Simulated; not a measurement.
# Au6Sc2, PBE: a self-consistent calculation at fixed positions

Program: an electronic-structure code (development build), plane waves with its own PAW datasets. The cell is a slab in vacuum. It was generated, and needn't be a real material.

## Input

Lengths are in Å, energies in eV and positions fractional. Keys for the starting density, mixing and convergence are left out.

```yaml
crystal:
  lattice:
    - [4.492372, 0.0, 0.0]
    - [0.028407, -6.208557, 0.0]
    - [0.0, 0.0, 15.052274]
  atoms:
    - { symbol: Au, position: [0.521965, 0.342074, 0.056441] }
    - { symbol: Au, position: [0.564791, 0.891784, 0.2636] }
    - { symbol: Au, position: [0.493404, 0.918228, 0.071246] }
    - { symbol: Au, position: [0.511228, 0.44848, 0.296204] }
    - { symbol: Au, position: [0.01382, 0.135985, 0.12888] }
    - { symbol: Au, position: [0.968382, 0.613392, 0.351443] }
    - { symbol: Sc, position: [0.981478, 0.627638, 0.12992] }
    - { symbol: Sc, position: [0.96341, 0.156461, 0.357928] }
kpoints:
  mp_grid: { grid: [4, 3, 1], shift: [0.5, 0.5, 0.0] }
magnetization:
  spin_polarized: false
scf:
  occupations: { method: fermi_dirac }
  lower_state_search: "off"
hamiltonian:
  pseudopotentials: { kind: paw }
  xc: pbe
basis:
  ecutwfc: 420
```

## Result

- Free energy: -83166.1716 eV per cell, -10395.7714 eV per atom (its zero depends on the PAW datasets)
- Energy extrapolated to zero smearing: -83166.0578 eV per cell
- Valence electrons: 136
- k-points at the start of the run: 6
- Spin: not polarised

Electrons near each atom are the smooth valence density's integral over a sphere (radii in Å: Au 1.40, Sc 1.40). The spheres may overlap, only waves up to 11 Å⁻¹ are summed, and the values aren't ionic charges.

| Atom | Electrons |
|---|---|
| Au 1 | 17.77 |
| Au 2 | 17.74 |
| Au 3 | 17.82 |
| Au 4 | 17.88 |
| Au 5 | 17.78 |
| Au 6 | 17.89 |
| Sc 7 | 9.20 |
| Sc 8 | 9.26 |

Long-wave Fourier components of the smooth valence density, as its integral over the cell times exp(-iG·r), in electrons:

| h k l | d, Å | Re | Im |
|---|---|---|---|
| 0 0 1 | 15.052 | 29.8 | -95.4 |
| 0 0 2 | 7.526 | -16.4 | -13.3 |
| 0 1 0 | 6.209 | -0.57 | -3.25 |
| 0 1 1 | 5.739 | 18.0 | -9.05 |
| 0 1 -1 | 5.739 | 13.0 | -13.0 |
| 0 0 3 | 5.017 | 31.5 | -28.6 |
| 0 1 2 | 4.789 | -5.63 | -33.9 |
| 0 1 -2 | 4.789 | 14.6 | 10.6 |
| 1 0 0 | 4.492 | -13.5 | 13.0 |
| 1 0 1 | 4.305 | -8.71 | 2.73 |
| 1 0 -1 | 4.305 | -30.5 | -7.79 |
| 0 1 3 | 3.902 | -30.0 | -2.48 |
| 0 1 -3 | 3.902 | -5.37 | 5.56 |
| 1 0 2 | 3.857 | -7.07 | 2.56 |

This state isn't known to be the ground state.
